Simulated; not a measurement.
# Pr4In2Zn10, PBE: a self-consistent calculation at fixed positions

Program: an electronic-structure code (development build), plane waves with its own PAW datasets. The cell is a known structure type with other elements put in, then strained and with its atoms displaced. It was generated, and needn't be a real material.

## Input

Lengths are in Å, energies in eV and positions fractional. Keys for the starting density, mixing and convergence are left out.

```yaml
crystal:
  lattice:
    - [4.357824, -0.026121, -0.043337]
    - [2.227578, -7.97824, -0.07916]
    - [0.088585, -0.063078, -8.702792]
  atoms:
    - { symbol: Pr, position: [0.780248, 0.39493, 0.748546] }
    - { symbol: Pr, position: [0.213868, 0.598189, 0.250639] }
    - { symbol: Pr, position: [0.954934, 0.986161, 0.978382] }
    - { symbol: Pr, position: [0.024181, 0.987846, 0.511808] }
    - { symbol: In, position: [0.47579, 0.09714, 0.741534] }
    - { symbol: In, position: [0.574619, 0.905136, 0.249021] }
    - { symbol: Zn, position: [0.155549, 0.643196, 0.878984] }
    - { symbol: Zn, position: [0.833093, 0.392579, 0.403651] }
    - { symbol: Zn, position: [0.845898, 0.365144, 0.107207] }
    - { symbol: Zn, position: [0.20274, 0.627446, 0.583515] }
    - { symbol: Zn, position: [0.39472, 0.308253, 0.004646] }
    - { symbol: Zn, position: [0.632366, 0.700173, 0.488814] }
    - { symbol: Zn, position: [0.628445, 0.684309, 0.016518] }
    - { symbol: Zn, position: [0.365266, 0.30956, 0.505251] }
    - { symbol: Zn, position: [0.60127, 0.791148, 0.773601] }
    - { symbol: Zn, position: [0.39012, 0.229443, 0.265575] }
kpoints:
  mp_grid: { grid: [4, 3, 2], shift: [0.5, 0.5, 0.5] }
magnetization:
  spin_polarized: false
scf:
  occupations: { method: fermi_dirac }
  lower_state_search: "off"
hamiltonian:
  pseudopotentials: { kind: paw }
  xc: pbe
basis:
  ecutwfc: 420
```

## Result

- Free energy: -72125.1734 eV per cell, -4507.8233 eV per atom (its zero depends on the PAW datasets)
- Energy extrapolated to zero smearing: -72124.3224 eV per cell
- Valence electrons: 198
- k-points at the start of the run: 12
- Spin: not polarised

Electrons near each atom are the smooth valence density's integral over a sphere (radii in Å: Pr 1.40, In 1.40, Zn 1.40). The spheres may overlap, only waves up to 11 Å⁻¹ are summed, and the values aren't ionic charges.

| Atom | Electrons |
|---|---|
| Pr 1 | 10.48 |
| Pr 2 | 10.54 |
| Pr 3 | 10.48 |
| Pr 4 | 10.44 |
| In 5 | 11.82 |
| In 6 | 11.72 |
| Zn 7 | 11.50 |
| Zn 8 | 11.53 |
| Zn 9 | 11.50 |
| Zn 10 | 11.59 |
| Zn 11 | 11.53 |
| Zn 12 | 11.64 |
| Zn 13 | 11.62 |
| Zn 14 | 11.71 |
| Zn 15 | 11.62 |
| Zn 16 | 11.60 |

Long-wave Fourier components of the smooth valence density, as its integral over the cell times exp(-iG·r), in electrons:

| h k l | d, Å | Re | Im |
|---|---|---|---|
| 0 0 1 | 8.701 | -2.34 | 0.36 |
| 0 1 0 | 7.964 | -19.1 | 2.51 |
| 0 1 1 | 5.917 | -11.2 | 6.49 |
| 0 1 -1 | 5.833 | 15.2 | -3.89 |
| 0 0 2 | 4.350 | 11.4 | 3.65 |
| 1 1 0 | 4.215 | -14.9 | 5.58 |
| 1 0 0 | 4.190 | -23.3 | 3.64 |
| 0 2 0 | 3.982 | -21.5 | 5.18 |
| 0 1 2 | 3.841 | -18.1 | 2.79 |
| 1 1 1 | 3.828 | -1.91 | 6.78 |
| 1 0 1 | 3.798 | 0.07 | 7.55 |
| 0 1 -2 | 3.795 | -8.08 | 1.06 |
| 1 1 -1 | 3.760 | 3.47 | -3.61 |
| 1 0 -1 | 3.752 | 0.13 | 7.02 |

This state isn't known to be the ground state.
